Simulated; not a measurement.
# RhHf, PBE: a self-consistent calculation at fixed positions

Program: an electronic-structure code (development build), plane waves with its own PAW datasets. The cell is a known structure type with other elements put in, at an estimated volume. It was generated, and needn't be a real material.

## Input

Lengths are in Å, energies in eV and positions fractional. Keys for the starting density, mixing and convergence are left out.

```yaml
crystal:
  lattice:
    - [3.223572, 0.0, 0.0]
    - [0.0, 3.223572, 0.0]
    - [0.0, 0.0, 3.223572]
  atoms:
    - { symbol: Rh, position: [0.5, 0.5, 0.5] }
    - { symbol: Hf, position: [0.0, 0.0, 0.0] }
kpoints:
  mp_grid: { grid: [6, 6, 6], shift: [0.5, 0.5, 0.5] }
magnetization:
  spin_polarized: false
scf:
  occupations: { method: gaussian, width: 0.0588 }
  lower_state_search: "off"
hamiltonian:
  pseudopotentials: { kind: paw }
  xc: pbe
basis:
  ecutwfc: 420
```

## Result

- Free energy: -22125.8027 eV per cell, -11062.9013 eV per atom (its zero depends on the PAW datasets)
- Energy extrapolated to zero smearing: -22125.7987 eV per cell
- Valence electrons: 43
- k-points at the start of the run: 10
- Spin: not polarised

Electrons near each atom are the smooth valence density's integral over a sphere (radii in Å: Rh 1.40, Hf 1.40). The spheres may overlap, only waves up to 11 Å⁻¹ are summed, and the values aren't ionic charges.

| Atom | Electrons |
|---|---|
| Rh 1 | 16.47 |
| Hf 2 | 24.13 |

Long-wave Fourier components of the smooth valence density, as its integral over the cell times exp(-iG·r), in electrons:

| h k l | d, Å | Re | Im |
|---|---|---|---|
| 0 0 1 | 3.224 | 6.82 | 0.00 |
| 0 1 0 | 3.224 | 6.82 | 0.00 |
| 1 0 0 | 3.224 | 6.82 | 0.00 |
| 0 1 1 | 2.279 | 21.9 | 0.00 |
| 0 1 -1 | 2.279 | 21.9 | 0.00 |
| 1 0 1 | 2.279 | 21.9 | 0.00 |
| 1 0 -1 | 2.279 | 21.9 | 0.00 |
| 1 1 0 | 2.279 | 21.9 | 0.00 |
| 1 -1 0 | 2.279 | 21.9 | 0.00 |
| 1 1 1 | 1.861 | 5.27 | 0.00 |
| 1 1 -1 | 1.861 | 5.27 | 0.00 |
| 1 -1 1 | 1.861 | 5.27 | 0.00 |
| 1 -1 -1 | 1.861 | 5.27 | 0.00 |
| 0 0 2 | 1.612 | 13.4 | 0.00 |

This state isn't known to be the ground state.
